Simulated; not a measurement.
# Zn4W2, a composed functional: a self-consistent calculation at fixed positions

Program: an electronic-structure code (development build), plane waves with its own PAW datasets. The cell is a known structure type with other elements put in, at an estimated volume. It was generated, and needn't be a real material.

## Input

Lengths are in Å, energies in eV and positions fractional. Keys for the starting density, mixing and convergence are left out.

```yaml
crystal:
  lattice:
    - [-2.075592, 3.344788, 3.41116]
    - [4.151185, 0.0, 0.0]
    - [2.075592, 3.344788, -3.41116]
  atoms:
    - { symbol: Zn, position: [0.21, 0.159, 0.892] }
    - { symbol: Zn, position: [0.608, 0.159, 0.29] }
    - { symbol: Zn, position: [0.79, 0.841, 0.108] }
    - { symbol: Zn, position: [0.392, 0.841, 0.71] }
    - { symbol: W, position: [0.797, 0.547, 0.703] }
    - { symbol: W, position: [0.203, 0.453, 0.297] }
kpoints:
  mp_grid: { grid: [4, 5, 4], shift: [0.5, 0.5, 0.5] }
magnetization:
  spin_polarized: false
scf:
  occupations: { method: fermi_dirac, width: 0.016 }
  lower_state_search: "off"
hamiltonian:
  pseudopotentials: { kind: paw }
  xc: { exchange: r2scan, correlation: pbe }
basis:
  ecutwfc: 500
```

## Result

- Free energy: -34086.8185 eV per cell, -5681.1364 eV per atom (its zero depends on the PAW datasets)
- Energy extrapolated to zero smearing: -34086.8161 eV per cell
- Valence electrons: 76
- k-points at the start of the run: 26
- Spin: not polarised

Electrons near each atom are the smooth valence density's integral over a sphere (radii in Å: Zn 1.40, W 1.40). The spheres may overlap, only waves up to 11 Å⁻¹ are summed, and the values aren't ionic charges.

| Atom | Electrons |
|---|---|
| Zn 1 | 11.63 |
| Zn 2 | 11.63 |
| Zn 3 | 11.63 |
| Zn 4 | 11.63 |
| W 5 | 11.98 |
| W 6 | 11.98 |

Long-wave Fourier components of the smooth valence density, as its integral over the cell times exp(-iG·r), in electrons:

| h k l | d, Å | Re | Im |
|---|---|---|---|
| 0 0 1 | 4.777 | 4.64 | 0.00 |
| 1 0 0 | 4.777 | -4.64 | 0.00 |
| 1 -1 -1 | 3.546 | 3.41 | 0.00 |
| 0 1 0 | 3.546 | 3.40 | 0.00 |
| 1 0 -1 | 3.411 | -1.17 | 0.00 |
| 1 0 1 | 3.345 | 12.5 | 0.00 |
| 1 -1 -2 | 2.452 | 14.7 | 0.00 |
| 2 -1 -1 | 2.452 | -14.7 | 0.00 |
| 0 1 -1 | 2.452 | 14.7 | 0.00 |
| 1 1 0 | 2.452 | -14.7 | 0.00 |
| 0 1 2 | 2.433 | 23.2 | 0.00 |
| 1 1 1 | 2.433 | 23.2 | 0.00 |
| 2 -1 0 | 2.433 | 23.2 | 0.00 |
| 1 -1 1 | 2.433 | 23.2 | 0.00 |

This state isn't known to be the ground state.
